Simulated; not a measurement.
# TmPb3, r2SCAN: a self-consistent calculation at fixed positions

Program: an electronic-structure code (development build), plane waves with its own PAW datasets. The cell is strained, with displaced atoms. It was generated, and needn't be a real material.

## Input

Lengths are in Å, energies in eV and positions fractional. Keys for the starting density, mixing and convergence are left out.

```yaml
crystal:
  lattice:
    - [4.87729, 0.042481, -0.140336]
    - [0.042481, 4.981691, -0.053081]
    - [-0.140336, -0.053081, 4.929839]
  atoms:
    - { symbol: Tm, position: [0.029814, 0.014878, 0.01264] }
    - { symbol: Pb, position: [0.024564, 0.48799, 0.524238] }
    - { symbol: Pb, position: [0.512236, 0.018896, 0.503845] }
    - { symbol: Pb, position: [0.49769, 0.474394, 0.991641] }
kpoints:
  mp_grid: { grid: [4, 4, 4], shift: [0.5, 0.5, 0.0] }
magnetization:
  spin_polarized: false
scf:
  occupations: { method: fermi_dirac }
  lower_state_search: standard
hamiltonian:
  pseudopotentials: { kind: paw }
  xc: r2scan
basis:
  ecutwfc: 500
```

## Result

- Free energy: -48686.1400 eV per cell, -12171.5350 eV per atom (its zero depends on the PAW datasets)
- Energy extrapolated to zero smearing: -48685.9857 eV per cell
- Valence electrons: 65
- k-points at the start of the run: 32
- Spin: not polarised

Electrons near each atom are the smooth valence density's integral over a sphere (radii in Å: Tm 1.40, Pb 1.40). The spheres may overlap, only waves up to 11 Å⁻¹ are summed, and the values aren't ionic charges.

| Atom | Electrons |
|---|---|
| Tm 1 | 20.82 |
| Pb 2 | 12.03 |
| Pb 3 | 12.04 |
| Pb 4 | 12.05 |

Long-wave Fourier components of the smooth valence density, as its integral over the cell times exp(-iG·r), in electrons:

| h k l | d, Å | Re | Im |
|---|---|---|---|
| 0 1 0 | 4.980 | 8.61 | -5.68 |
| 0 0 1 | 4.923 | 8.67 | 0.92 |
| 1 0 0 | 4.871 | 8.16 | -4.59 |
| 1 0 -1 | 3.565 | 8.27 | -1.98 |
| 0 1 -1 | 3.538 | 8.23 | 1.58 |
| 1 1 0 | 3.511 | 7.74 | -0.89 |
| 0 1 1 | 3.466 | 8.32 | -4.20 |
| 1 -1 0 | 3.454 | 8.40 | -1.24 |
| 1 0 1 | 3.368 | 8.05 | -3.29 |
| 1 1 -1 | 2.937 | 37.1 | -2.96 |
| 1 -1 -1 | 2.863 | 36.5 | -1.70 |
| 1 -1 1 | 2.794 | 35.1 | -5.71 |
| 1 1 1 | 2.786 | 34.2 | -6.85 |
| 0 2 0 | 2.490 | 31.2 | -1.29 |

This state isn't known to be the ground state.
